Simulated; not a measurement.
# N8C4Pb4, r2SCAN: a self-consistent calculation at fixed positions

Program: an electronic-structure code (development build), plane waves with its own PAW datasets. The cell is strained, with displaced atoms. It was generated, and needn't be a real material.

## Input

Lengths are in Å, energies in eV and positions fractional. Keys for the starting density, mixing and convergence are left out.

```yaml
crystal:
  lattice:
    - [5.531153, -0.144734, -0.164712]
    - [-0.305785, 11.818157, 0.198985]
    - [-0.114702, 0.065588, 3.804952]
  atoms:
    - { symbol: "N", position: [0.430151, 0.14631, 0.462793] }
    - { symbol: "N", position: [0.572665, 0.850415, 0.980854] }
    - { symbol: "N", position: [0.06861, 0.641258, 0.95552] }
    - { symbol: "N", position: [0.924608, 0.353507, 0.47837] }
    - { symbol: C, position: [0.623557, 0.101349, 0.475455] }
    - { symbol: C, position: [0.383313, 0.897703, 0.972174] }
    - { symbol: C, position: [0.87737, 0.605241, 0.948999] }
    - { symbol: C, position: [0.123984, 0.3982, 0.463955] }
    - { symbol: Pb, position: [0.11635, 0.135307, 0.008376] }
    - { symbol: Pb, position: [0.891888, 0.867226, 0.492063] }
    - { symbol: Pb, position: [0.3946, 0.634522, 0.511681] }
    - { symbol: Pb, position: [0.614553, 0.368625, 0.987693] }
    - { symbol: "N", position: [0.821045, 0.058244, 0.446828] }
    - { symbol: "N", position: [0.177193, 0.943447, 0.946753] }
    - { symbol: "N", position: [0.67043, 0.555231, 0.947391] }
    - { symbol: "N", position: [0.325301, 0.439004, 0.446705] }
kpoints:
  mp_grid: { grid: [3, 2, 5], shift: [0.0, 0.5, 0.0] }
magnetization:
  spin_polarized: false
scf:
  occupations: { method: fermi_dirac }
  lower_state_search: "off"
hamiltonian:
  pseudopotentials: { kind: paw }
  xc: r2scan
basis:
  ecutwfc: 500
```

## Result

- Free energy: -51766.6288 eV per cell, -3235.4143 eV per atom (its zero depends on the PAW datasets)
- Energy extrapolated to zero smearing: -51766.6288 eV per cell
- Valence electrons: 112
- k-points at the start of the run: 15
- Spin: not polarised

Electrons near each atom are the smooth valence density's integral over a sphere (radii in Å: N 1.02, C 1.06, Pb 1.40). The spheres may overlap, only waves up to 11 Å⁻¹ are summed, and the values aren't ionic charges.

| Atom | Electrons |
|---|---|
| N 1 | 5.32 |
| N 2 | 5.32 |
| N 3 | 5.54 |
| N 4 | 5.36 |
| C 5 | 5.22 |
| C 6 | 5.10 |
| C 7 | 5.56 |
| C 8 | 5.46 |
| Pb 9 | 11.88 |
| Pb 10 | 11.89 |
| Pb 11 | 11.88 |
| Pb 12 | 11.92 |
| N 13 | 5.34 |
| N 14 | 5.26 |
| N 15 | 5.36 |
| N 16 | 5.44 |

Long-wave Fourier components of the smooth valence density, as its integral over the cell times exp(-iG·r), in electrons:

| h k l | d, Å | Re | Im |
|---|---|---|---|
| 0 1 0 | 11.802 | -0.28 | -0.17 |
| 0 2 0 | 5.901 | 7.64 | 0.13 |
| 1 0 0 | 5.518 | -0.63 | 0.36 |
| 1 -1 0 | 5.099 | 13.0 | -0.30 |
| 1 1 0 | 4.905 | 12.1 | -0.76 |
| 1 -2 0 | 4.136 | 14.3 | -0.18 |
| 0 3 0 | 3.934 | -0.17 | -0.32 |
| 1 2 0 | 3.933 | -14.0 | 0.68 |
| 0 0 1 | 3.798 | -0.12 | 0.84 |
| 0 1 1 | 3.650 | -5.73 | -4.93 |
| 0 1 -1 | 3.583 | 5.14 | -0.41 |
| 1 -3 0 | 3.283 | -2.74 | -0.67 |
| 0 2 1 | 3.241 | 0.89 | 0.00 |
| 1 0 -1 | 3.218 | 0.10 | 0.25 |

This state isn't known to be the ground state.
